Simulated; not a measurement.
# Tl2In2Se4, r2SCAN: a self-consistent calculation at fixed positions

Program: an electronic-structure code (development build), plane waves with its own PAW datasets. The cell is a known structure type with other elements put in, then strained and with its atoms displaced. It was generated, and needn't be a real material.

## Input

Lengths are in Å, energies in eV and positions fractional. Keys for the starting density, mixing and convergence are left out.

```yaml
crystal:
  lattice:
    - [0.00747, 5.984198, 0.024399]
    - [5.97015, 0.00747, 0.006117]
    - [2.982645, 2.971242, -6.00391]
  atoms:
    - { symbol: Tl, position: [0.020445, 0.999534, 0.983906] }
    - { symbol: Tl, position: [0.738074, 0.246051, 0.488957] }
    - { symbol: In, position: [0.484193, 0.505998, 0.988248] }
    - { symbol: In, position: [0.225405, 0.739872, 0.535538] }
    - { symbol: Se, position: [0.346618, 0.323892, 0.781696] }
    - { symbol: Se, position: [0.661047, 0.127348, 0.248335] }
    - { symbol: Se, position: [0.901353, 0.912416, 0.752357] }
    - { symbol: Se, position: [0.112814, 0.619608, 0.23189] }
kpoints:
  mp_grid: { grid: [4, 4, 3], shift: [0.5, 0.5, 0.5] }
magnetization:
  spin_polarized: false
scf:
  occupations: { method: fermi_dirac }
  lower_state_search: "off"
hamiltonian:
  pseudopotentials: { kind: paw }
  xc: r2scan
basis:
  ecutwfc: 500
```

## Result

- Free energy: -56050.1946 eV per cell, -7006.2743 eV per atom (its zero depends on the PAW datasets)
- Energy extrapolated to zero smearing: -56050.1230 eV per cell
- Valence electrons: 116
- k-points at the start of the run: 24
- Spin: not polarised

Electrons near each atom are the smooth valence density's integral over a sphere (radii in Å: Tl 1.40, In 1.40, Se 1.40). The spheres may overlap, only waves up to 11 Å⁻¹ are summed, and the values aren't ionic charges.

| Atom | Electrons |
|---|---|
| Tl 1 | 11.82 |
| Tl 2 | 11.59 |
| In 3 | 11.51 |
| In 4 | 11.47 |
| Se 5 | 15.43 |
| Se 6 | 15.26 |
| Se 7 | 15.38 |
| Se 8 | 15.24 |

Long-wave Fourier components of the smooth valence density, as the integral over the cell of the density times exp(-iG·r), in electrons:

| h k l | d, Å | Re | Im |
|---|---|---|---|
| 0 0 1 | 6.019 | 5.03 | 3.39 |
| 1 0 0 | 5.376 | 7.16 | -3.11 |
| 0 1 0 | 5.353 | 4.47 | -4.99 |
| 0 1 1 | 5.344 | -0.68 | 5.32 |
| 1 0 1 | 5.341 | 7.74 | -4.36 |
| 1 1 1 | 4.232 | 0.98 | 0.87 |
| 1 -1 0 | 4.221 | -0.12 | 0.02 |
| 1 1 0 | 3.474 | 32.9 | 46.9 |
| 1 -1 -1 | 3.463 | 30.3 | -46.1 |
| 1 1 2 | 3.450 | 29.5 | -43.1 |
| 1 -1 1 | 3.449 | 36.2 | 47.8 |
| 1 0 -1 | 3.345 | -8.92 | -4.87 |
| 0 1 -1 | 3.333 | -3.41 | -6.34 |
| 0 1 2 | 3.327 | 4.06 | 4.84 |

This state isn't known to be the ground state.
